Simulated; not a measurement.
# SiGa2Er3Be3, r2SCAN: a self-consistent calculation at fixed positions

Program: an electronic-structure code (development build), plane waves with its own PAW datasets. The cell is a known structure type with other elements put in, at an estimated volume. It was generated, and needn't be a real material.

## Input

Lengths are in Å, energies in eV and positions fractional. Keys for the starting density, mixing and convergence are left out.

```yaml
crystal:
  lattice:
    - [3.345545, 5.794653, 0.0]
    - [-3.345545, 5.794653, 0.0]
    - [0.0, 0.0, 4.079863]
  atoms:
    - { symbol: Si, position: [0.0, 0.0, 0.5] }
    - { symbol: Ga, position: [0.3333, 0.3334, 0.0] }
    - { symbol: Ga, position: [0.6667, 0.6666, 0.0] }
    - { symbol: Er, position: [0.569, 0.431, 0.5] }
    - { symbol: Er, position: [0.431, 0.0, 0.5] }
    - { symbol: Er, position: [0.0, 0.569, 0.5] }
    - { symbol: Be, position: [0.261, 0.739, 0.0] }
    - { symbol: Be, position: [0.739, 0.0, 0.0] }
    - { symbol: Be, position: [0.0, 0.261, 0.0] }
kpoints:
  mp_grid: { grid: [3, 3, 5], shift: [0.0, 0.0, 0.5] }
magnetization:
  spin_polarized: false
scf:
  occupations: { method: fermi_dirac }
  lower_state_search: standard
hamiltonian:
  pseudopotentials: { kind: paw }
  xc: r2scan
basis:
  ecutwfc: 500
```

## Result

- Free energy: -44791.7023 eV per cell, -4976.8558 eV per atom (its zero depends on the PAW datasets)
- Energy extrapolated to zero smearing: -44791.1438 eV per cell
- Valence electrons: 102
- k-points at the start of the run: 23 (the crystal's symmetry wasn't imposed)
- Spin: not polarised

Electrons near each atom are the smooth valence density's integral over a sphere (radii in Å: Si 1.40, Ga 1.40, Er 1.40, Be 1.31). The spheres may overlap, only waves up to 11 Å⁻¹ are summed, and the values aren't ionic charges.

| Atom | Electrons |
|---|---|
| Si 1 | 3.24 |
| Ga 2 | 12.43 |
| Ga 3 | 12.43 |
| Er 4 | 20.07 |
| Er 5 | 20.07 |
| Er 6 | 20.07 |
| Be 7 | 1.65 |
| Be 8 | 1.65 |
| Be 9 | 1.65 |

Long-wave Fourier components of the smooth valence density, as its integral over the cell times exp(-iG·r), in electrons:

| h k l | d, Å | Re | Im |
|---|---|---|---|
| 0 1 0 | 5.795 | -23.3 | 0.00 |
| 1 0 0 | 5.795 | -23.3 | 0.00 |
| 1 1 0 | 5.795 | -23.3 | 0.00 |
| 0 0 1 | 4.080 | -29.3 | 0.01 |
| 1 -1 0 | 3.345 | 1.97 | -23.3 |
| 1 2 0 | 3.345 | 1.97 | -23.3 |
| 2 1 0 | 3.345 | 1.97 | 23.3 |
| 0 1 1 | 3.336 | 2.10 | 0.00 |
| 0 1 -1 | 3.336 | 2.10 | 0.00 |
| 1 0 1 | 3.336 | 2.11 | 0.00 |
| 1 0 -1 | 3.336 | 2.11 | 0.00 |
| 1 1 1 | 3.336 | 2.11 | 0.00 |
| 1 1 -1 | 3.336 | 2.11 | 0.00 |
| 0 2 0 | 2.897 | 24.0 | 0.00 |

This state isn't known to be the ground state.
